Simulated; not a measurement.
# SnNbIr, HSE06: a self-consistent calculation at fixed positions

Program: an electronic-structure code (development build), plane waves with its own PAW datasets. The cell is a known structure type with other elements put in, at an estimated volume. It was generated, and needn't be a real material.

## Input

Lengths are in Å, energies in eV and positions fractional. Keys for the starting density, mixing and convergence are left out.

```yaml
crystal:
  lattice:
    - [0.0, 3.122541, 3.122541]
    - [3.122541, 0.0, 3.122541]
    - [3.122541, 3.122541, 0.0]
  atoms:
    - { symbol: Sn, position: [0.25, 0.25, 0.25] }
    - { symbol: Nb, position: [0.0, 0.0, 0.0] }
    - { symbol: Ir, position: [0.5, 0.5, 0.5] }
kpoints:
  mp_grid: { grid: [3, 3, 3], shift: [0, 0, 0] }
magnetization:
  spin_polarized: false
scf:
  occupations: { method: fermi_dirac }
hamiltonian:
  pseudopotentials: { kind: paw }
  xc: hse06
basis:
  ecutwfc: 420
```

## Result

The hybrid ran on the mesh above. Its free energy and density were then corrected to a 5×5×5 mesh, by adding the change that a PBE run showed between the two meshes.

- Free energy: -22518.1876 eV per cell, -7506.0625 eV per atom (its zero depends on the PAW datasets)
- Valence electrons: 44
- k-points at the start of the run: 4
- Spin: not polarised

Electrons near each atom are the smooth valence density's integral over a sphere (radii in Å: Sn 1.40, Nb 1.40, Ir 1.40). The spheres may overlap, only waves up to 11 Å⁻¹ are summed, and the values aren't ionic charges.

| Atom | Electrons |
|---|---|
| Sn 1 | 12.79 |
| Nb 2 | 11.16 |
| Ir 3 | 15.95 |

Long-wave Fourier components of the smooth valence density, as its integral over the cell times exp(-iG·r), in electrons:

| h k l | d, Å | Re | Im |
|---|---|---|---|
| 0 1 0 | 3.606 | -3.69 | -9.35 |
| 1 0 0 | 3.606 | -3.69 | -9.35 |
| 0 0 1 | 3.606 | -3.69 | -9.35 |
| 1 1 1 | 3.606 | -3.69 | 9.35 |
| 0 1 1 | 3.123 | 8.83 | 0.00 |
| 1 0 1 | 3.123 | 8.83 | 0.00 |
| 1 1 0 | 3.123 | 8.83 | 0.00 |
| 0 1 -1 | 2.208 | 17.0 | 0.00 |
| 1 0 -1 | 2.208 | 17.0 | 0.00 |
| 1 1 2 | 2.208 | 17.0 | 0.00 |
| 1 2 1 | 2.208 | 17.0 | 0.00 |
| 1 -1 0 | 2.208 | 17.0 | 0.00 |
| 2 1 1 | 2.208 | 17.0 | 0.00 |
| 0 2 1 | 1.883 | -1.70 | 4.71 |

This state isn't known to be the ground state.
